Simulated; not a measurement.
# Ba2Zr2F8, PBE: a self-consistent calculation at fixed positions

Program: an electronic-structure code (development build), plane waves with its own PAW datasets. The cell is a known structure type with other elements put in, then strained and with its atoms displaced. It was generated, and needn't be a real material.

## Input

Lengths are in Å, energies in eV and positions fractional. Keys for the starting density, mixing and convergence are left out.

```yaml
crystal:
  lattice:
    - [4.291244, 0.024889, -0.003429]
    - [2.102261, -7.576024, -0.084851]
    - [0.004788, -0.066635, -5.945577]
  atoms:
    - { symbol: Ba, position: [0.134103, 0.716959, 0.237846] }
    - { symbol: Ba, position: [0.840353, 0.296483, 0.744584] }
    - { symbol: Zr, position: [0.407663, 0.177603, 0.285142] }
    - { symbol: Zr, position: [0.584927, 0.828205, 0.795015] }
    - { symbol: F, position: [0.307018, 0.396094, 0.487253] }
    - { symbol: F, position: [0.706326, 0.606228, 0.977809] }
    - { symbol: F, position: [0.336438, 0.331771, 0.01118] }
    - { symbol: F, position: [0.664234, 0.668184, 0.520019] }
    - { symbol: F, position: [0.527305, 0.950235, 0.074585] }
    - { symbol: F, position: [0.500628, 0.037597, 0.592236] }
    - { symbol: F, position: [0.931546, 0.158867, 0.283503] }
    - { symbol: F, position: [0.085797, 0.853297, 0.787462] }
kpoints:
  mp_grid: { grid: [4, 3, 3], shift: [0.0, 0.0, 0.0] }
magnetization:
  spin_polarized: false
scf:
  occupations: { method: fermi_dirac }
  lower_state_search: "off"
hamiltonian:
  pseudopotentials: { kind: paw }
  xc: pbe
basis:
  ecutwfc: 420
```

## Result

- Free energy: -26746.2824 eV per cell, -2228.8569 eV per atom (its zero depends on the PAW datasets)
- Energy extrapolated to zero smearing: -26746.1049 eV per cell
- Valence electrons: 100
- k-points at the start of the run: 19
- Spin: not polarised

Electrons near each atom are the smooth valence density's integral over a sphere (radii in Å: Ba 1.40, Zr 1.40, F 0.96). The spheres may overlap, only waves up to 11 Å⁻¹ are summed, and the values aren't ionic charges.

| Atom | Electrons |
|---|---|
| Ba 1 | 7.39 |
| Ba 2 | 7.38 |
| Zr 3 | 10.59 |
| Zr 4 | 10.88 |
| F 5 | 6.74 |
| F 6 | 6.77 |
| F 7 | 6.77 |
| F 8 | 6.74 |
| F 9 | 6.82 |
| F 10 | 6.81 |
| F 11 | 6.74 |
| F 12 | 6.75 |

Long-wave Fourier components of the smooth valence density, as its integral over the cell times exp(-iG·r), in electrons:

| h k l | d, Å | Re | Im |
|---|---|---|---|
| 0 1 0 | 7.587 | 8.92 | 0.27 |
| 0 0 1 | 5.944 | 1.36 | 1.17 |
| 0 1 1 | 4.730 | -12.8 | 6.75 |
| 0 1 -1 | 4.630 | 14.2 | 6.22 |
| 1 0 0 | 4.142 | -18.5 | 0.85 |
| 1 1 0 | 4.117 | -18.3 | 0.01 |
| 0 2 0 | 3.793 | -14.4 | 2.11 |
| 1 0 -1 | 3.405 | 10.2 | 3.87 |
| 1 1 1 | 3.397 | 8.33 | -2.84 |
| 1 0 1 | 3.391 | -10.1 | 0.43 |
| 1 1 -1 | 3.372 | -10.0 | -2.88 |
| 1 -1 0 | 3.291 | 5.60 | 0.09 |
| 1 2 0 | 3.254 | 6.16 | -0.63 |
| 0 2 1 | 3.230 | -19.7 | 10.7 |

This state isn't known to be the ground state.
